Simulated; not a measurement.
# K2Ho2S4, PBE: a self-consistent calculation at fixed positions

Program: an electronic-structure code (development build), plane waves with its own PAW datasets. The cell matches entry 2020013 of the Crystallography Open Database, at 1.019 times its volume per atom.

## Input

Lengths are in Å, energies in eV and positions fractional. Keys for the starting density, mixing and convergence are left out.

```yaml
crystal:
  lattice:
    - [0.0, 2.32958152, 14.6768285]
    - [4.03495201, 0.0, 0.0]
    - [0.0, -2.32958152, 7.33841425]
  atoms:
    - { symbol: K, position: [0.0, 0.0, 0.0] }
    - { symbol: K, position: [0.5, 0.5, 0.0] }
    - { symbol: Ho, position: [0.0, 0.5, 0.5] }
    - { symbol: Ho, position: [0.5, 0.0, 0.5] }
    - { symbol: S, position: [0.2343, 0.0, 0.2343] }
    - { symbol: S, position: [0.7343, 0.5, 0.2343] }
    - { symbol: S, position: [0.2657, 0.5, 0.7657] }
    - { symbol: S, position: [0.7657, 0.0, 0.7657] }
kpoints:
  mp_grid: { grid: [3, 5, 5], shift: [0.5, 0.5, 0.5] }
magnetization:
  spin_polarized: true
scf:
  occupations: { method: fermi_dirac }
hamiltonian:
  pseudopotentials: { kind: paw }
  xc: pbe
basis:
  ecutwfc: 420
```

## Result

- Free energy: -29336.9343 eV per cell, -3667.1168 eV per atom (its zero depends on the PAW datasets)
- Energy extrapolated to zero smearing: -29336.9167 eV per cell
- Valence electrons: 84
- k-points at the start of the run: 38 (the crystal's symmetry wasn't imposed)
- Spin: collinear
- Total spin moment of the cell: about 0.0 μB

Electrons near each atom are the smooth valence density's integral over a sphere (radii in Å: K 1.40, Ho 1.40, S 1.32). The spheres may overlap, only waves up to 11 Å⁻¹ are summed, and the values aren't ionic charges. The spin moments are the program's own, from other spheres that don't overlap.

| Atom | Electrons | Spin moment, μB |
|---|---|---|
| K 1 | 7.86 | 0.00 |
| K 2 | 7.86 | 0.00 |
| Ho 3 | 18.78 | -3.80 |
| Ho 4 | 18.78 | 3.80 |
| S 5 | 5.38 | -0.01 |
| S 6 | 5.38 | 0.01 |
| S 7 | 5.38 | 0.01 |
| S 8 | 5.38 | -0.01 |

Long-wave Fourier components of the smooth valence density, as its integral over the cell times exp(-iG·r), in electrons:

| h k l | d, Å | Re | Im |
|---|---|---|---|
| 2 0 1 | 7.338 | -28.6 | 0.00 |
| 4 0 2 | 3.669 | 30.1 | 0.00 |
| 0 0 1 | 3.451 | -16.6 | 0.00 |
| 1 1 0 | 3.451 | -16.6 | 0.00 |
| 1 -1 0 | 3.451 | -16.6 | 0.00 |
| 2 0 0 | 3.331 | 27.3 | 0.00 |
| 1 1 1 | 3.331 | 27.3 | 0.00 |
| 1 -1 1 | 3.331 | 27.3 | 0.00 |
| 2 0 2 | 2.950 | 46.2 | 0.00 |
| 3 1 1 | 2.950 | 46.2 | 0.00 |
| 3 -1 1 | 2.950 | 46.2 | 0.00 |
| 4 0 1 | 2.737 | -11.7 | 0.00 |
| 3 1 2 | 2.737 | -11.7 | 0.00 |
| 3 -1 2 | 2.737 | -11.7 | 0.00 |

This state isn't known to be the ground state. An open f shell has many self-consistent states, and a run often ends in a higher one.
